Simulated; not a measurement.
# Se4CuZr, HSE06: a self-consistent calculation at fixed positions

Program: an electronic-structure code (development build), plane waves with its own PAW datasets. The cell is a known structure type with other elements put in, at an estimated volume. It was generated, and needn't be a real material.

## Input

Lengths are in Å, energies in eV and positions fractional. Keys for the starting density, mixing and convergence are left out.

```yaml
crystal:
  lattice:
    - [6.113014, 0.0, 0.0]
    - [0.0, 3.676828, 0.0]
    - [0.0, 0.0, 6.213227]
  atoms:
    - { symbol: Se, position: [0.25, 0.0, 0.33], spin: 0.0 }
    - { symbol: Se, position: [0.75, 0.0, 0.67], spin: 0.0 }
    - { symbol: Cu, position: [0.0, 0.0, 0.0], spin: 1.0 }
    - { symbol: Se, position: [0.25, 0.5, 0.83], spin: 0.0 }
    - { symbol: Se, position: [0.75, 0.5, 0.17], spin: 0.0 }
    - { symbol: Zr, position: [0.0, 0.5, 0.5], spin: 0.0 }
kpoints:
  mp_grid: { grid: [3, 5, 3], shift: [0, 0, 0] }
magnetization:
  spin_polarized: true
scf:
  occupations: { method: fermi_dirac, width: 0.0118 }
hamiltonian:
  pseudopotentials: { kind: paw }
  xc: hse06
basis:
  ecutwfc: 420
```

## Result

- Free energy: -32695.1542 eV per cell, -5449.1924 eV per atom (its zero depends on the PAW datasets)
- Energy extrapolated to zero smearing: -32695.1537 eV per cell
- Valence electrons: 95
- k-points at the start of the run: 15
- Spin: collinear, with every site's spin moment under 0.01 μB

Electrons near each atom are the smooth valence density's integral over a sphere (radii in Å: Se 1.40, Cu 1.40, Zr 1.40). The spheres may overlap, only waves up to 11 Å⁻¹ are summed, and the values aren't ionic charges.

| Atom | Electrons |
|---|---|
| Se 1 | 15.04 |
| Se 2 | 15.04 |
| Cu 3 | 18.44 |
| Se 4 | 14.94 |
| Se 5 | 14.94 |
| Zr 6 | 10.14 |

Long-wave Fourier components of the smooth valence density, as its integral over the cell times exp(-iG·r), in electrons:

| h k l | d, Å | Re | Im |
|---|---|---|---|
| 0 0 1 | 6.213 | 7.85 | 0.00 |
| 1 0 0 | 6.113 | 27.3 | 0.00 |
| 1 0 1 | 4.358 | 8.25 | 0.00 |
| 1 0 -1 | 4.358 | 8.29 | 0.00 |
| 0 1 0 | 3.677 | 8.49 | 0.00 |
| 0 1 1 | 3.164 | -0.58 | 0.00 |
| 0 1 -1 | 3.164 | -0.58 | 0.00 |
| 1 1 0 | 3.151 | 8.71 | 0.00 |
| 1 -1 0 | 3.151 | 8.71 | 0.00 |
| 0 0 2 | 3.107 | -2.98 | 0.00 |
| 2 0 0 | 3.057 | -23.3 | 0.00 |
| 1 1 1 | 2.810 | -17.0 | 0.00 |
| 1 1 -1 | 2.810 | 55.9 | 0.00 |
| 1 -1 1 | 2.810 | -17.0 | 0.00 |

This state isn't known to be the ground state.
